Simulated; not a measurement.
# CrCl2, a composed functional: a self-consistent calculation at fixed positions

Program: an electronic-structure code (development build), plane waves with its own PAW datasets. The cell is a known structure type with other elements put in, at an estimated volume. It was generated, and needn't be a real material.

## Input

Lengths are in Å, energies in eV and positions fractional. Keys for the starting density, mixing and convergence are left out.

```yaml
crystal:
  lattice:
    - [3.53537788, 0.0, 0.0]
    - [-1.76768894, 3.06172992, 0.0]
    - [0.0, 0.0, 5.83272699]
  atoms:
    - { symbol: Cr, position: [0.0, 0.0, 0.0], spin: 3.0 }
    - { symbol: Cl, position: [0.33333, 0.66667, 0.25] }
    - { symbol: Cl, position: [0.66667, 0.33333, 0.75] }
kpoints:
  mp_grid: { grid: [6, 6, 3], shift: [0, 0, 0] }
magnetization:
  spin_polarized: true
scf:
  occupations: { method: methfessel_paxton, width: 0.1109 }
hamiltonian:
  pseudopotentials: { kind: paw }
  xc:
    exchange: pbe
    correlation: pbe
    exx: [{ coeff: 0.349, omega: 0.708 }, { coeff: 0.095 }]
basis:
  ecutwfc: 420
```

## Result

- Free energy: -5541.3140 eV per cell, -1847.1047 eV per atom (its zero depends on the PAW datasets)
- Energy extrapolated to zero smearing: -5541.3140 eV per cell
- Valence electrons: 28
- k-points at the start of the run: 17
- Spin: collinear
- Total spin moment of the cell: about 4.0 μB

Electrons near each atom are the smooth valence density's integral over a sphere (radii in Å: Cr 1.40, Cl 1.28). The spheres may overlap, only waves up to 11 Å⁻¹ are summed, and the values aren't ionic charges. The spin moments are the program's own, from other spheres that don't overlap.

| Atom | Electrons | Spin moment, μB |
|---|---|---|
| Cr 1 | 12.97 | 3.54 |
| Cl 2 | 6.29 | 0.03 |
| Cl 3 | 6.29 | 0.03 |

Long-wave Fourier components of the smooth valence density, as the integral over the cell of the density times exp(-iG·r), in electrons:

| h k l | d, Å | Re | Im |
|---|---|---|---|
| 0 0 1 | 5.833 | 12.2 | 0.00 |
| 0 1 0 | 3.062 | 5.84 | 0.00 |
| 1 0 0 | 3.062 | 5.85 | 0.00 |
| 1 -1 0 | 3.062 | 5.84 | 0.00 |
| 0 0 2 | 2.916 | 2.48 | 0.00 |
| 0 1 1 | 2.711 | 13.9 | 0.00 |
| 0 1 -1 | 2.711 | 3.53 | 0.00 |
| 1 0 1 | 2.711 | 3.53 | 0.00 |
| 1 0 -1 | 2.711 | 14.0 | 0.00 |
| 1 -1 1 | 2.711 | 13.9 | 0.00 |
| 1 -1 -1 | 2.711 | 3.53 | 0.00 |
| 0 1 2 | 2.112 | 8.84 | 0.00 |
| 0 1 -2 | 2.112 | 8.72 | 0.00 |
| 1 0 2 | 2.112 | 8.63 | 0.00 |

This state isn't known to be the ground state.
